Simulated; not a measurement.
# PdHgBr6Cs2, HSE06: a self-consistent calculation at fixed positions

Program: an electronic-structure code (development build), plane waves with its own PAW datasets. The cell is a known structure type with other elements put in, at an estimated volume. It was generated, and needn't be a real material.

## Input

Lengths are in Å, energies in eV and positions fractional. Keys for the starting density, mixing and convergence are left out.

```yaml
crystal:
  lattice:
    - [0.0, 7.566849, 0.0]
    - [7.566849, 0.0, 0.0]
    - [3.783425, 3.783425, -5.535651]
  atoms:
    - { symbol: Pd, position: [0.0, 0.0, 0.0] }
    - { symbol: Hg, position: [0.5, 0.5, 0.0] }
    - { symbol: Br, position: [0.288, 0.288, 0.424] }
    - { symbol: Br, position: [0.712, 0.712, 0.576] }
    - { symbol: Cs, position: [0.75, 0.25, 0.5] }
    - { symbol: Cs, position: [0.25, 0.75, 0.5] }
    - { symbol: Br, position: [0.218, 0.218, 0.0] }
    - { symbol: Br, position: [0.218, 0.782, 0.0] }
    - { symbol: Br, position: [0.782, 0.782, 0.0] }
    - { symbol: Br, position: [0.782, 0.218, 0.0] }
kpoints:
  mp_grid: { grid: [2, 2, 2], shift: [0, 0, 0] }
magnetization:
  spin_polarized: false
scf:
  occupations: { method: fermi_dirac, width: 0.0202 }
hamiltonian:
  pseudopotentials: { kind: paw }
  xc: hse06
basis:
  ecutwfc: 420
```

## Result

The hybrid ran on the mesh above. Its free energy and density were then corrected to a 3×3×3 mesh, by adding the change that a PBE run showed between the two meshes.

- Free energy: -48863.8316 eV per cell, -4886.3832 eV per atom (its zero depends on the PAW datasets)
- Valence electrons: 98
- k-points at the start of the run: 4
- Spin: not polarised

Electrons near each atom are the smooth valence density's integral over a sphere (radii in Å: Pd 1.40, Hg 1.40, Br 1.40, Cs 1.40). The spheres may overlap, only waves up to 11 Å⁻¹ are summed, and the values aren't ionic charges.

| Atom | Electrons |
|---|---|
| Pd 1 | 17.66 |
| Hg 2 | 18.73 |
| Br 3 | 6.21 |
| Br 4 | 6.21 |
| Cs 5 | 6.68 |
| Cs 6 | 6.68 |
| Br 7 | 6.23 |
| Br 8 | 6.23 |
| Br 9 | 6.23 |
| Br 10 | 6.23 |

Long-wave Fourier components of the smooth valence density, as its integral over the cell times exp(-iG·r), in electrons:

| h k l | d, Å | Re | Im |
|---|---|---|---|
| 0 1 1 | 6.247 | 0.37 | 0.00 |
| 1 0 1 | 6.247 | 0.37 | 0.00 |
| 0 1 0 | 6.247 | 0.37 | 0.00 |
| 1 0 0 | 6.247 | 0.37 | 0.00 |
| 0 0 1 | 5.536 | 32.4 | 0.00 |
| 1 1 1 | 5.351 | 31.6 | 0.00 |
| 1 -1 0 | 5.351 | 31.6 | 0.00 |
| 1 1 2 | 3.847 | 30.4 | 0.00 |
| 1 -1 1 | 3.847 | 30.4 | 0.00 |
| 1 -1 -1 | 3.847 | 30.4 | 0.00 |
| 1 1 0 | 3.847 | 30.4 | 0.00 |
| 0 2 1 | 3.783 | 29.8 | 0.00 |
| 2 0 1 | 3.783 | 29.8 | 0.00 |
| 0 1 2 | 3.317 | 6.25 | 0.00 |

This state isn't known to be the ground state.
